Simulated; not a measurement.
# Nb2La3N6, PBE: a self-consistent calculation at fixed positions

Program: an electronic-structure code (development build), plane waves with its own PAW datasets. The cell is strained, with displaced atoms. It was generated, and needn't be a real material.

## Input

Lengths are in Å, energies in eV and positions fractional. Keys for the starting density, mixing and convergence are left out.

```yaml
crystal:
  lattice:
    - [0.003811, 4.081473, 0.03008]
    - [4.089343, 0.003811, -0.019039]
    - [2.093719, 1.968163, -10.070769]
  atoms:
    - { symbol: Nb, position: [0.399301, 0.369999, 0.207613] }
    - { symbol: Nb, position: [0.633891, 0.625375, 0.802871] }
    - { symbol: La, position: [0.960839, 0.973651, 0.00031] }
    - { symbol: La, position: [0.830156, 0.795492, 0.379734] }
    - { symbol: La, position: [0.222565, 0.149361, 0.635833] }
    - { symbol: "N", position: [0.311484, 0.295811, 0.409061] }
    - { symbol: "N", position: [0.714711, 0.680252, 0.602891] }
    - { symbol: "N", position: [0.936679, 0.426889, 0.176704] }
    - { symbol: "N", position: [0.393041, 0.886944, 0.178968] }
    - { symbol: "N", position: [0.08514, 0.624716, 0.821543] }
    - { symbol: "N", position: [0.586103, 0.087807, 0.836173] }
kpoints:
  mp_grid: { grid: [5, 5, 2], shift: [0.5, 0.0, 0.0] }
magnetization:
  spin_polarized: false
scf:
  occupations: { method: fermi_dirac }
  lower_state_search: "off"
hamiltonian:
  pseudopotentials: { kind: paw }
  xc: pbe
basis:
  ecutwfc: 420
```

## Result

- Free energy: -30172.3163 eV per cell, -2742.9378 eV per atom (its zero depends on the PAW datasets)
- Energy extrapolated to zero smearing: -30172.2735 eV per cell
- Valence electrons: 89
- k-points at the start of the run: 26
- Spin: not polarised

Electrons near each atom are the smooth valence density's integral over a sphere (radii in Å: Nb 1.40, La 1.40, N 1.02). The spheres may overlap, only waves up to 11 Å⁻¹ are summed, and the values aren't ionic charges.

| Atom | Electrons |
|---|---|
| Nb 1 | 11.89 |
| Nb 2 | 12.08 |
| La 3 | 8.28 |
| La 4 | 8.30 |
| La 5 | 8.31 |
| N 6 | 4.84 |
| N 7 | 4.86 |
| N 8 | 4.91 |
| N 9 | 4.90 |
| N 10 | 5.01 |
| N 11 | 4.94 |

Long-wave Fourier components of the smooth valence density, as its integral over the cell times exp(-iG·r), in electrons:

| h k l | d, Å | Re | Im |
|---|---|---|---|
| 0 0 1 | 10.075 | 4.27 | 0.52 |
| 0 0 2 | 5.038 | -16.9 | 1.28 |
| 0 1 1 | 4.015 | -7.25 | 3.08 |
| 1 0 0 | 4.011 | -4.89 | 1.41 |
| 0 1 0 | 4.000 | -3.77 | 3.17 |
| 1 0 1 | 3.989 | -6.96 | 2.10 |
| 1 0 -1 | 3.511 | 9.34 | 1.73 |
| 0 1 2 | 3.507 | 4.94 | -0.10 |
| 0 1 -1 | 3.478 | 9.72 | -0.54 |
| 1 0 2 | 3.465 | 3.52 | 2.23 |
| 0 0 3 | 3.358 | -12.8 | 0.81 |
| 1 1 1 | 2.892 | 17.0 | 0.21 |
| 1 0 -2 | 2.889 | 16.8 | 1.47 |
| 1 -1 0 | 2.886 | 16.9 | -5.32 |

This state isn't known to be the ground state.
